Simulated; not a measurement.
# P6Tb2Al6, r2SCAN +U: a self-consistent calculation at fixed positions

Program: an electronic-structure code (development build), plane waves with its own PAW datasets. The cell is a known structure type with other elements put in, at an estimated volume. It was generated, and needn't be a real material.

## Input

Lengths are in Å, energies in eV and positions fractional. Keys for the starting density, mixing and convergence are left out.

```yaml
crystal:
  lattice:
    - [3.868016, 0.0, 0.0]
    - [-1.934008, 3.349806, 0.0]
    - [0.0, 0.0, 19.341234]
  atoms:
    - { symbol: P, position: [0.3333, 0.6667, 0.25] }
    - { symbol: P, position: [0.6666, 0.3333, 0.75] }
    - { symbol: P, position: [0.3333, 0.6667, 0.5876] }
    - { symbol: P, position: [0.6666, 0.3333, 0.0876] }
    - { symbol: P, position: [0.3333, 0.6667, 0.9124] }
    - { symbol: P, position: [0.6667, 0.3334, 0.4124] }
    - { symbol: Tb, position: [0.0, 0.0, 0.0] }
    - { symbol: Tb, position: [0.0, 0.0, 0.5] }
    - { symbol: Al, position: [0.3333, 0.6667, 0.1293] }
    - { symbol: Al, position: [0.6666, 0.3333, 0.6293] }
    - { symbol: Al, position: [0.3333, 0.6667, 0.3707] }
    - { symbol: Al, position: [0.6667, 0.3334, 0.8707] }
    - { symbol: Al, position: [0.3333, 0.6667, 0.75] }
    - { symbol: Al, position: [0.6666, 0.3333, 0.25] }
kpoints:
  mp_grid: { grid: [5, 5, 1], shift: [0.0, 0.0, 0.0] }
magnetization:
  spin_polarized: false
scf:
  occupations: { method: fermi_dirac }
hamiltonian:
  pseudopotentials: { kind: paw }
  xc: r2scan
  hubbard:
    projectors: all-electron-ortho-atomic
    sites: [{ species: Tb, l: f, u_eff: 4.3 }]
basis:
  ecutwfc: 500
```

## Result

- Free energy: -27705.1924 eV per cell, -1978.9423 eV per atom (its zero depends on the PAW datasets)
- Energy extrapolated to zero smearing: -27705.0724 eV per cell
- Valence electrons: 86
- k-points at the start of the run: 13
- Spin: not polarised

Electrons near each atom are the smooth valence density's integral over a sphere (radii in Å: P 1.39, Tb 1.40, Al 1.40). The spheres may overlap, only waves up to 11 Å⁻¹ are summed, and the values aren't ionic charges.

| Atom | Electrons |
|---|---|
| P 1 | 5.16 |
| P 2 | 5.16 |
| P 3 | 4.87 |
| P 4 | 4.87 |
| P 5 | 4.87 |
| P 6 | 4.87 |
| Tb 7 | 16.91 |
| Tb 8 | 16.91 |
| Al 9 | 2.38 |
| Al 10 | 2.38 |
| Al 11 | 2.38 |
| Al 12 | 2.38 |
| Al 13 | 2.51 |
| Al 14 | 2.51 |

Eigenvalues of the Hubbard occupation matrices (for one spin):

- Tb 7 4f: 0.03 0.05 0.05 1.00 1.00 1.00 1.00
- Tb 8 4f: 0.03 0.05 0.05 1.00 1.00 1.00 1.00

Long-wave Fourier components of the smooth valence density, as its integral over the cell times exp(-iG·r), in electrons:

| h k l | d, Å | Re | Im |
|---|---|---|---|
| 0 0 2 | 9.671 | 29.3 | 0.00 |
| 0 0 4 | 4.835 | 26.1 | 0.00 |
| 0 1 0 | 3.350 | 15.9 | 0.00 |
| 1 0 0 | 3.350 | 15.9 | 0.00 |
| 1 -1 0 | 3.350 | 15.9 | 0.00 |
| 0 1 1 | 3.301 | 0.36 | 0.00 |
| 0 1 -1 | 3.301 | -0.36 | 0.00 |
| 1 0 1 | 3.301 | -0.36 | 0.00 |
| 1 0 -1 | 3.301 | 0.36 | 0.00 |
| 1 -1 1 | 3.301 | 0.36 | 0.00 |
| 1 -1 -1 | 3.301 | -0.36 | 0.00 |
| 0 0 6 | 3.224 | 10.8 | 0.00 |
| 0 1 2 | 3.165 | 24.8 | 0.00 |
| 0 1 -2 | 3.165 | 24.8 | 0.00 |

This state isn't known to be the ground state.
